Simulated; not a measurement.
# Pd2LaAl3, PBE: a self-consistent calculation at fixed positions

Program: an electronic-structure code (development build), plane waves with its own PAW datasets. The cell is strained, with displaced atoms. It was generated, and needn't be a real material.

## Input

Lengths are in Å, energies in eV and positions fractional. Keys for the starting density, mixing and convergence are left out.

```yaml
crystal:
  lattice:
    - [5.443049, 0.007458, -0.013544]
    - [-2.715065, 4.723032, 0.01434]
    - [-0.010393, 0.006706, 4.189053]
  atoms:
    - { symbol: Pd, position: [0.330232, 0.693086, 0.021838] }
    - { symbol: Pd, position: [0.66341, 0.327089, 0.938028] }
    - { symbol: La, position: [0.023389, 0.066615, 0.001088] }
    - { symbol: Al, position: [0.493641, 0.984796, 0.472877] }
    - { symbol: Al, position: [0.44965, 0.479463, 0.504585] }
    - { symbol: Al, position: [0.937035, 0.449716, 0.465046] }
kpoints:
  mp_grid: { grid: [4, 4, 4], shift: [0.5, 0.5, 0.0] }
magnetization:
  spin_polarized: false
scf:
  occupations: { method: fermi_dirac }
  lower_state_search: "off"
hamiltonian:
  pseudopotentials: { kind: paw }
  xc: pbe
basis:
  ecutwfc: 420
```

## Result

- Free energy: -21812.0957 eV per cell, -3635.3493 eV per atom (its zero depends on the PAW datasets)
- Energy extrapolated to zero smearing: -21812.0490 eV per cell
- Valence electrons: 56
- k-points at the start of the run: 32
- Spin: not polarised

Electrons near each atom are the smooth valence density's integral over a sphere (radii in Å: Pd 1.40, La 1.40, Al 1.40). The spheres may overlap, only waves up to 11 Å⁻¹ are summed, and the values aren't ionic charges.

| Atom | Electrons |
|---|---|
| Pd 1 | 17.53 |
| Pd 2 | 17.59 |
| La 3 | 8.31 |
| Al 4 | 2.47 |
| Al 5 | 2.34 |
| Al 6 | 2.46 |

Long-wave Fourier components of the smooth valence density, as the integral over the cell of the density times exp(-iG·r), in electrons:

| h k l | d, Å | Re | Im |
|---|---|---|---|
| 0 1 0 | 4.727 | -7.29 | -2.70 |
| 1 0 0 | 4.723 | -9.65 | -1.28 |
| 1 -1 0 | 4.711 | -12.3 | 0.74 |
| 0 0 1 | 4.189 | 29.7 | 2.94 |
| 0 1 1 | 3.140 | 0.74 | -1.74 |
| 1 -1 -1 | 3.140 | -14.0 | 1.58 |
| 1 0 -1 | 3.138 | -1.27 | 0.07 |
| 0 1 -1 | 3.130 | -10.5 | 1.44 |
| 1 0 1 | 3.130 | -12.0 | -3.19 |
| 1 -1 1 | 3.121 | -3.56 | -0.49 |
| 1 1 0 | 2.730 | 23.9 | -2.86 |
| 1 -2 0 | 2.724 | 22.9 | 5.11 |
| 2 -1 0 | 2.721 | 24.2 | 2.25 |
| 0 2 0 | 2.363 | -10.5 | -0.16 |

This state isn't known to be the ground state.
